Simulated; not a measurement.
# Mn4C4O12, PBE +U: a self-consistent calculation at fixed positions

Program: an electronic-structure code (development build), plane waves with its own PAW datasets. The cell matches entry 9007690 of the Crystallography Open Database, at 0.987 times its volume per atom.

## Input

Lengths are in Å, energies in eV and positions fractional. Keys for the starting density, mixing and convergence are left out.

```yaml
crystal:
  lattice:
    - [2.37535705, -1.37141528, 10.37815993]
    - [-2.37535705, 1.37141528, 5.18907997]
    - [2.37535705, 4.11424584, 0.0]
  atoms:
    - { symbol: Mn, position: [0.0, 0.0, 0.0], spin: 4.5 }
    - { symbol: Mn, position: [0.5, 0.0, 0.5], spin: 4.5 }
    - { symbol: Mn, position: [0.0, 0.5, 0.5], spin: -4.5 }
    - { symbol: Mn, position: [0.5, 0.5, 0.0], spin: -4.5 }
    - { symbol: C, position: [0.25, 0.25, 0.0] }
    - { symbol: C, position: [0.75, 0.25, 0.5] }
    - { symbol: C, position: [0.25, 0.75, 0.5] }
    - { symbol: C, position: [0.75, 0.75, 0.0] }
    - { symbol: O, position: [0.384875, 0.98025, 0.134875] }
    - { symbol: O, position: [0.884875, 0.98025, 0.634875] }
    - { symbol: O, position: [0.115125, 0.51975, 0.134875] }
    - { symbol: O, position: [0.615125, 0.51975, 0.634875] }
    - { symbol: O, position: [0.25, 0.25, 0.73025] }
    - { symbol: O, position: [0.75, 0.25, 0.23025] }
    - { symbol: O, position: [0.115125, 0.01975, 0.365125] }
    - { symbol: O, position: [0.615125, 0.01975, 0.865125] }
    - { symbol: O, position: [0.384875, 0.48025, 0.365125] }
    - { symbol: O, position: [0.884875, 0.48025, 0.865125] }
    - { symbol: O, position: [0.25, 0.75, 0.76975] }
    - { symbol: O, position: [0.75, 0.75, 0.26975] }
kpoints:
  mp_grid: { grid: [3, 5, 4], shift: [0.0, 0.0, 0.0] }
magnetization:
  spin_polarized: true
scf:
  occupations: { method: cold, width: 0.0105 }
hamiltonian:
  pseudopotentials: { kind: paw }
  xc: pbe
  hubbard:
    projectors: all-electron-ortho-atomic
    sites: [{ species: Mn, l: d, u: 5.96, j: 0.74 }]
basis:
  ecutwfc: 420
```

## Result

- Free energy: -23404.2483 eV per cell, -1170.2124 eV per atom (its zero depends on the PAW datasets)
- Energy extrapolated to zero smearing: -23404.2483 eV per cell
- Valence electrons: 148
- k-points at the start of the run: 31
- Spin: collinear
- Total spin moment of the cell: about 0.0 μB

Electrons near each atom are the smooth valence density's integral over a sphere (radii in Å: Mn 1.40, C 1.06, O 0.95). The spheres may overlap, only waves up to 11 Å⁻¹ are summed, and the values aren't ionic charges. The spin moments are the program's own, from other spheres that don't overlap.

| Atom | Electrons | Spin moment, μB |
|---|---|---|
| Mn 1 | 14.04 | 4.28 |
| Mn 2 | 14.04 | 4.28 |
| Mn 3 | 14.04 | -4.28 |
| Mn 4 | 14.04 | -4.28 |
| C 5 | 6.03 | 0.00 |
| C 6 | 6.03 | 0.00 |
| C 7 | 6.03 | 0.00 |
| C 8 | 6.03 | 0.00 |
| O 9 | 6.00 | 0.00 |
| O 10 | 6.00 | 0.00 |
| O 11 | 6.00 | 0.00 |
| O 12 | 6.00 | 0.00 |
| O 13 | 6.00 | 0.00 |
| O 14 | 6.00 | 0.00 |
| O 15 | 6.00 | 0.00 |
| O 16 | 6.00 | 0.00 |
| O 17 | 6.00 | 0.00 |
| O 18 | 6.00 | 0.00 |
| O 19 | 6.00 | 0.00 |
| O 20 | 6.00 | 0.00 |

Long-wave Fourier components of the smooth valence density, as its integral over the cell times exp(-iG·r), in electrons:

| h k l | d, Å | Re | Im |
|---|---|---|---|
| 1 1 1 | 3.637 | 20.9 | 0.00 |
| 1 1 -1 | 3.637 | 20.9 | 0.00 |
| 2 0 0 | 3.637 | 20.9 | 0.00 |
| 3 1 -1 | 2.827 | 60.1 | 0.00 |
| 2 2 0 | 2.827 | 60.1 | 0.00 |
| 3 1 1 | 2.827 | 60.1 | 0.00 |
| 4 2 0 | 2.595 | -17.7 | 0.00 |
| 0 0 2 | 2.375 | 23.0 | 0.00 |
| 1 -1 -1 | 2.375 | 23.0 | 0.00 |
| 1 -1 1 | 2.375 | 23.0 | 0.00 |
| 1 2 1 | 2.160 | -30.0 | 0.00 |
| 2 1 -2 | 2.160 | -30.0 | 0.00 |
| 2 1 2 | 2.160 | 30.0 | 0.00 |
| 3 0 -1 | 2.160 | 30.0 | 0.00 |

This state isn't known to be the ground state.
